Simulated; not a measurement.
# NiFe, PBE: a self-consistent calculation at fixed positions

Program: an electronic-structure code (development build), plane waves with its own PAW datasets. The cell is a known structure type with other elements put in, at an estimated volume. It was generated, and needn't be a real material.

## Input

Lengths are in Å, energies in eV and positions fractional. Keys for the starting density, mixing and convergence are left out.

```yaml
crystal:
  lattice:
    - [2.81565509, 0.0, 0.0]
    - [0.0, 2.81565509, 0.0]
    - [0.0, 0.0, 2.81565509]
  atoms:
    - { symbol: Ni, position: [0.0, 0.0, 0.0], spin: 1.62, spin_axis: [0.68689, -0.72563, 0.04039] }
    - { symbol: Fe, position: [0.5, 0.5, 0.5], spin: 3.23, spin_axis: [0.81608, -0.52974, -0.23107] }
kpoints:
  mp_grid: { grid: [6, 6, 6], shift: [0.0, 0.0, 0.0] }
magnetization:
  noncollinear: true
  spin_orbit: false
scf:
  occupations: { method: cold, width: 0.0914 }
hamiltonian:
  pseudopotentials: { kind: paw }
  xc: pbe
basis:
  ecutwfc: 420
```

## Result

The moments were held by a constraint that the input above leaves out: spin_locking {"lock_directions": true}.

- Free energy: -10319.9823 eV per cell, -5159.9911 eV per atom (its zero depends on the PAW datasets)
- Energy extrapolated to zero smearing: -10319.9831 eV per cell
- Valence electrons: 34
- k-points at the start of the run: 20
- Spin: spinor wavefunctions
- Total spin moment of the cell: about (2.9, -2.1, -0.6) μB

Electrons near each atom are the smooth valence density's integral over a sphere (radii in Å: Ni 1.38, Fe 1.40). The spheres may overlap, only waves up to 11 Å⁻¹ are summed, and the values aren't ionic charges. The spin moments are the program's own, under a smooth weight round each atom that overlaps its neighbours', so an atom can show some of a neighbour's spin and they needn't add up to the total.

| Atom | Electrons | Spin moment (x, y, z), μB |
|---|---|---|
| Ni 1 | 18.00 | 0.62, -0.63, 0.01 |
| Fe 2 | 15.91 | 2.25, -1.46, -0.63 |

Long-wave Fourier components of the smooth valence density, as the integral over the cell of the density times exp(-iG·r), in electrons:

| h k l | d, Å | Re | Im |
|---|---|---|---|
| 0 0 1 | 2.816 | 2.20 | 0.00 |
| 0 1 0 | 2.816 | 2.20 | 0.00 |
| 1 0 0 | 2.816 | 2.20 | 0.00 |
| 0 1 1 | 1.991 | 18.7 | 0.00 |
| 0 1 -1 | 1.991 | 18.7 | 0.00 |
| 1 0 1 | 1.991 | 18.7 | 0.00 |
| 1 0 -1 | 1.991 | 18.7 | 0.00 |
| 1 1 0 | 1.991 | 18.7 | 0.00 |
| 1 -1 0 | 1.991 | 18.7 | 0.00 |
| 1 1 1 | 1.626 | 1.90 | 0.00 |
| 1 1 -1 | 1.626 | 1.90 | 0.00 |
| 1 -1 1 | 1.626 | 1.90 | 0.00 |
| 1 -1 -1 | 1.626 | 1.90 | 0.00 |
| 0 0 2 | 1.408 | 12.6 | 0.00 |
